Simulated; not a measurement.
# Os4Ho2, a composed functional: a self-consistent calculation at fixed positions

Program: an electronic-structure code (development build), plane waves with its own PAW datasets. The cell is a known structure type with other elements put in, at an estimated volume. It was generated, and needn't be a real material.

## Input

Lengths are in Å, energies in eV and positions fractional. Keys for the starting density, mixing and convergence are left out.

```yaml
crystal:
  lattice:
    - [0.0, 3.69776, 3.69776]
    - [3.69776, 0.0, 3.69776]
    - [3.69776, 3.69776, 0.0]
  atoms:
    - { symbol: Os, position: [0.625, 0.625, 0.625] }
    - { symbol: Os, position: [0.125, 0.625, 0.625] }
    - { symbol: Os, position: [0.625, 0.625, 0.125] }
    - { symbol: Os, position: [0.625, 0.125, 0.625] }
    - { symbol: Ho, position: [0.0, 0.0, 0.0] }
    - { symbol: Ho, position: [0.25, 0.25, 0.25] }
kpoints:
  mp_grid: { grid: [4, 4, 4], shift: [0.0, 0.0, 0.0] }
magnetization:
  spin_polarized: false
scf:
  occupations: { method: gaussian, width: 0.1107 }
  lower_state_search: "off"
hamiltonian:
  pseudopotentials: { kind: paw }
  xc: { exchange: { rpw86: 0.13, b88: 0.87 }, correlation: pbe }
basis:
  ecutwfc: 420
```

## Result

- Free energy: -68418.7309 eV per cell, -11403.1218 eV per atom (its zero depends on the PAW datasets)
- Energy extrapolated to zero smearing: -68418.5867 eV per cell
- Valence electrons: 106
- k-points at the start of the run: 8
- Spin: not polarised

Electrons near each atom are the smooth valence density's integral over a sphere (radii in Å: Os 1.40, Ho 1.40). The spheres may overlap, only waves up to 11 Å⁻¹ are summed, and the values aren't ionic charges.

| Atom | Electrons |
|---|---|
| Os 1 | 15.16 |
| Os 2 | 15.16 |
| Os 3 | 15.16 |
| Os 4 | 15.16 |
| Ho 5 | 19.19 |
| Ho 6 | 19.19 |

Long-wave Fourier components of the smooth valence density, as the integral over the cell of the density times exp(-iG·r), in electrons:

| h k l | d, Å | Re | Im |
|---|---|---|---|
| 1 1 1 | 4.270 | -0.34 | -0.34 |
| 0 0 1 | 4.270 | -0.34 | 0.34 |
| 0 1 0 | 4.270 | -0.34 | 0.34 |
| 1 0 0 | 4.270 | -0.34 | 0.34 |
| 1 1 2 | 2.615 | 24.3 | 0.00 |
| 1 2 1 | 2.615 | 24.3 | 0.00 |
| 1 -1 0 | 2.615 | 24.3 | 0.00 |
| 2 1 1 | 2.615 | 24.3 | 0.00 |
| 0 1 -1 | 2.615 | 24.3 | 0.00 |
| 1 0 -1 | 2.615 | 24.3 | 0.00 |
| 2 2 1 | 2.230 | 19.3 | -19.3 |
| 0 1 2 | 2.230 | 19.3 | 19.3 |
| 0 2 1 | 2.230 | 19.3 | 19.3 |
| 1 0 2 | 2.230 | 19.3 | 19.3 |

This state isn't known to be the ground state. Spin polarisation was switched off, and a magnetic state may lie much lower.
